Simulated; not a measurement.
# Zn2I4, r2SCAN with spin-orbit coupling: a self-consistent calculation at fixed positions

Program: an electronic-structure code (development build), plane waves with its own PAW datasets. The cell is strained, with displaced atoms. It was generated, and needn't be a real material.

## Input

Lengths are in Å, energies in eV and positions fractional. Keys for the starting density, mixing and convergence are left out.

```yaml
crystal:
  lattice:
    - [6.318112, 3.588003, 0.002154]
    - [-2.121846, 3.615384, 0.013413]
    - [-0.008663, 0.018832, 6.462345]
  atoms:
    - { symbol: Zn, position: [0.985472, 0.988798, 0.950371] }
    - { symbol: Zn, position: [0.510993, 0.461281, 0.031511] }
    - { symbol: I, position: [0.188099, 0.442456, 0.249059] }
    - { symbol: I, position: [0.687166, 0.020918, 0.183152] }
    - { symbol: I, position: [0.365908, 0.009135, 0.844794] }
    - { symbol: I, position: [0.817451, 0.52031, 0.702481] }
kpoints:
  mp_grid: { grid: [3, 4, 3], shift: [0.0, 0.5, 0.0] }
magnetization:
  noncollinear: true
  spin_orbit: true
scf:
  occupations: { method: fermi_dirac }
hamiltonian:
  pseudopotentials: { kind: paw_fr }
  xc: r2scan
basis:
  ecutwfc: 500
```

## Result

- Free energy: -36712.5935 eV per cell, -6118.7656 eV per atom (its zero depends on the PAW datasets)
- Energy extrapolated to zero smearing: -36712.5934 eV per cell
- Valence electrons: 92
- k-points at the start of the run: 18
- Spin: spinor wavefunctions, with every site's spin moment under 0.01 μB

Electrons near each atom are the smooth valence density's integral over a sphere (radii in Å: Zn 1.40, I 1.40). The spheres may overlap, only waves up to 11 Å⁻¹ are summed, and the values aren't ionic charges.

| Atom | Electrons |
|---|---|
| Zn 1 | 10.89 |
| Zn 2 | 11.34 |
| I 3 | 15.13 |
| I 4 | 15.23 |
| I 5 | 15.21 |
| I 6 | 15.10 |

Long-wave Fourier components of the smooth valence density, as the integral over the cell of the density times exp(-iG·r), in electrons:

| h k l | d, Å | Re | Im |
|---|---|---|---|
| 1 0 0 | 7.265 | -3.96 | 4.17 |
| 0 0 1 | 6.462 | 31.0 | -0.75 |
| 1 0 1 | 4.830 | -14.0 | -0.20 |
| 1 0 -1 | 4.827 | -4.32 | -5.22 |
| 0 1 0 | 4.192 | 1.02 | -6.96 |
| 1 -1 0 | 3.653 | 0.98 | -1.18 |
| 2 0 0 | 3.632 | -7.61 | 4.30 |
| 1 1 0 | 3.608 | -7.32 | 4.69 |
| 0 1 1 | 3.527 | 7.33 | 0.43 |
| 0 1 -1 | 3.506 | 21.1 | -6.44 |
| 0 0 2 | 3.231 | -15.6 | -2.50 |
| 1 -1 -1 | 3.187 | -23.8 | 1.94 |
| 1 -1 1 | 3.173 | 46.2 | -2.55 |
| 2 0 1 | 3.167 | -16.7 | 8.42 |

This state isn't known to be the ground state.
